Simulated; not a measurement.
# Rh6Cd2, r2SCAN: a self-consistent calculation at fixed positions

Program: an electronic-structure code (development build), plane waves with its own PAW datasets. The cell is a known structure type with other elements put in, at an estimated volume. It was generated, and needn't be a real material.

## Input

Lengths are in Å, energies in eV and positions fractional. Keys for the starting density, mixing and convergence are left out.

```yaml
crystal:
  lattice:
    - [0.0, 0.0, 6.15248644]
    - [4.95398192, -3.50799678, 3.07624322]
    - [4.95398192, 3.50799678, -3.07624322]
  atoms:
    - { symbol: Rh, position: [0.5, 0.0, 0.5] }
    - { symbol: Rh, position: [0.0, 0.0, 0.5] }
    - { symbol: Rh, position: [0.5, 0.5, 0.0] }
    - { symbol: Rh, position: [0.0, 0.5, 0.0] }
    - { symbol: Cd, position: [0.5, 0.0, 0.0] }
    - { symbol: Rh, position: [0.5, 0.5, 0.5] }
    - { symbol: Rh, position: [0.0, 0.5, 0.5] }
    - { symbol: Cd, position: [0.0, 0.0, 0.0] }
kpoints:
  mp_grid: { grid: [4, 3, 3], shift: [0.5, 0.0, 0.0] }
magnetization:
  spin_polarized: false
scf:
  occupations: { method: fermi_dirac }
  lower_state_search: "off"
hamiltonian:
  pseudopotentials: { kind: paw }
  xc: r2scan
basis:
  ecutwfc: 500
```

## Result

- Free energy: -55013.6220 eV per cell, -6876.7027 eV per atom (its zero depends on the PAW datasets)
- Energy extrapolated to zero smearing: -55013.2520 eV per cell
- Valence electrons: 142
- k-points at the start of the run: 12
- Spin: not polarised

Electrons near each atom are the smooth valence density's integral over a sphere (radii in Å: Rh 1.40, Cd 1.40). The spheres may overlap, only waves up to 11 Å⁻¹ are summed, and the values aren't ionic charges.

| Atom | Electrons |
|---|---|
| Rh 1 | 15.65 |
| Rh 2 | 15.65 |
| Rh 3 | 15.65 |
| Rh 4 | 15.65 |
| Cd 5 | 18.47 |
| Rh 6 | 15.62 |
| Rh 7 | 15.62 |
| Cd 8 | 18.47 |

Long-wave Fourier components of the smooth valence density, as its integral over the cell times exp(-iG·r), in electrons:

| h k l | d, Å | Re | Im |
|---|---|---|---|
| 0 0 1 | 5.726 | 5.57 | 0.00 |
| 0 1 0 | 5.726 | 5.57 | 0.00 |
| 0 1 1 | 4.954 | 5.48 | 0.00 |
| 0 1 -1 | 3.508 | 5.46 | 0.00 |
| 2 1 -1 | 3.076 | 5.53 | 0.00 |
| 0 1 2 | 2.988 | 5.45 | 0.00 |
| 0 2 1 | 2.988 | 5.45 | 0.00 |
| 0 0 2 | 2.863 | 87.3 | 0.00 |
| 0 2 0 | 2.863 | 87.3 | 0.00 |
| 2 0 -1 | 2.710 | 5.49 | 0.00 |
| 2 1 0 | 2.710 | 5.49 | 0.00 |
| 2 1 -2 | 2.710 | 5.50 | 0.00 |
| 2 2 -1 | 2.710 | 5.50 | 0.00 |
| 2 0 -2 | 2.613 | 80.5 | 0.00 |

This state isn't known to be the ground state.
